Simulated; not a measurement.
# Sn8Ba2S6, PBE: a self-consistent calculation at fixed positions

Program: an electronic-structure code (development build), plane waves with its own PAW datasets. The cell is a crystal's, with a point defect. It was generated, and needn't be a real material.

## Input

Lengths are in Å, energies in eV and positions fractional. Keys for the starting density, mixing and convergence are left out.

```yaml
crystal:
  lattice:
    - [4.479451, -0.000705, 0.007647]
    - [2.24093, -7.645579, 0.006196]
    - [-0.019547, 0.00355, -11.441898]
  atoms:
    - { symbol: Sn, position: [0.118728, 0.768702, 0.461484] }
    - { symbol: Sn, position: [0.877351, 0.2129, 0.966101] }
    - { symbol: Sn, position: [0.909853, 0.225381, 0.52632] }
    - { symbol: Sn, position: [0.11977, 0.77431, 0.046453] }
    - { symbol: Ba, position: [0.286193, 0.527975, 0.748813] }
    - { symbol: Ba, position: [0.739483, 0.481931, 0.252695] }
    - { symbol: S, position: [0.080436, 0.874768, 0.254538] }
    - { symbol: S, position: [0.949075, 0.131638, 0.747386] }
    - { symbol: S, position: [0.647444, 0.714914, 0.554144] }
    - { symbol: S, position: [0.367202, 0.311309, 0.054519] }
    - { symbol: S, position: [0.335723, 0.276644, 0.442276] }
    - { symbol: Sn, position: [0.645824, 0.703376, 0.958424] }
    - { symbol: S, position: [0.496202, 0.002157, 0.622953] }
    - { symbol: Sn, position: [0.510283, 0.006732, 0.114241] }
    - { symbol: Sn, position: [0.511999, 0.998676, 0.38143] }
    - { symbol: Sn, position: [0.548101, 0.000198, 0.876616] }
kpoints:
  mp_grid: { grid: [4, 3, 2], shift: [0.0, 0.5, 0.0] }
magnetization:
  spin_polarized: false
scf:
  occupations: { method: fermi_dirac }
  lower_state_search: "off"
hamiltonian:
  pseudopotentials: { kind: paw }
  xc: pbe
total_charge: 1
basis:
  ecutwfc: 420
```

## Result

- Free energy: -65510.6400 eV per cell, -4094.4150 eV per atom (its zero depends on the PAW datasets)
- Energy extrapolated to zero smearing: -65510.5014 eV per cell
- Valence electrons: 167
- k-points at the start of the run: 14
- Spin: not polarised

Electrons near each atom are the smooth valence density's integral over a sphere (radii in Å: Sn 1.40, Ba 1.40, S 1.32). The spheres may overlap, only waves up to 11 Å⁻¹ are summed, and the values aren't ionic charges.

| Atom | Electrons |
|---|---|
| Sn 1 | 12.35 |
| Sn 2 | 12.38 |
| Sn 3 | 12.35 |
| Sn 4 | 12.57 |
| Ba 5 | 7.30 |
| Ba 6 | 7.30 |
| S 7 | 5.39 |
| S 8 | 5.25 |
| S 9 | 5.38 |
| S 10 | 5.45 |
| S 11 | 5.65 |
| Sn 12 | 12.74 |
| S 13 | 5.25 |
| Sn 14 | 12.45 |
| Sn 15 | 12.47 |
| Sn 16 | 12.48 |

Long-wave Fourier components of the smooth valence density, as its integral over the cell times exp(-iG·r), in electrons:

| h k l | d, Å | Re | Im |
|---|---|---|---|
| 0 0 1 | 11.442 | 12.6 | -5.10 |
| 0 1 0 | 7.645 | 35.0 | 7.25 |
| 0 1 -1 | 6.359 | -4.53 | 11.0 |
| 0 1 1 | 6.355 | 10.9 | 1.94 |
| 0 0 2 | 5.721 | 42.6 | 10.3 |
| 0 1 -2 | 4.582 | 10.8 | -1.83 |
| 0 1 2 | 4.579 | 8.10 | 10.7 |
| 1 1 0 | 4.299 | -5.96 | -1.86 |
| 1 0 0 | 4.298 | -11.2 | 7.67 |
| 1 1 -1 | 4.029 | -7.94 | -2.82 |
| 1 0 -1 | 4.028 | -5.02 | 7.21 |
| 1 1 1 | 4.020 | -1.63 | 2.85 |
| 1 0 1 | 4.020 | -15.5 | 10.7 |
| 0 2 0 | 3.823 | -12.2 | -6.69 |

This state isn't known to be the ground state.
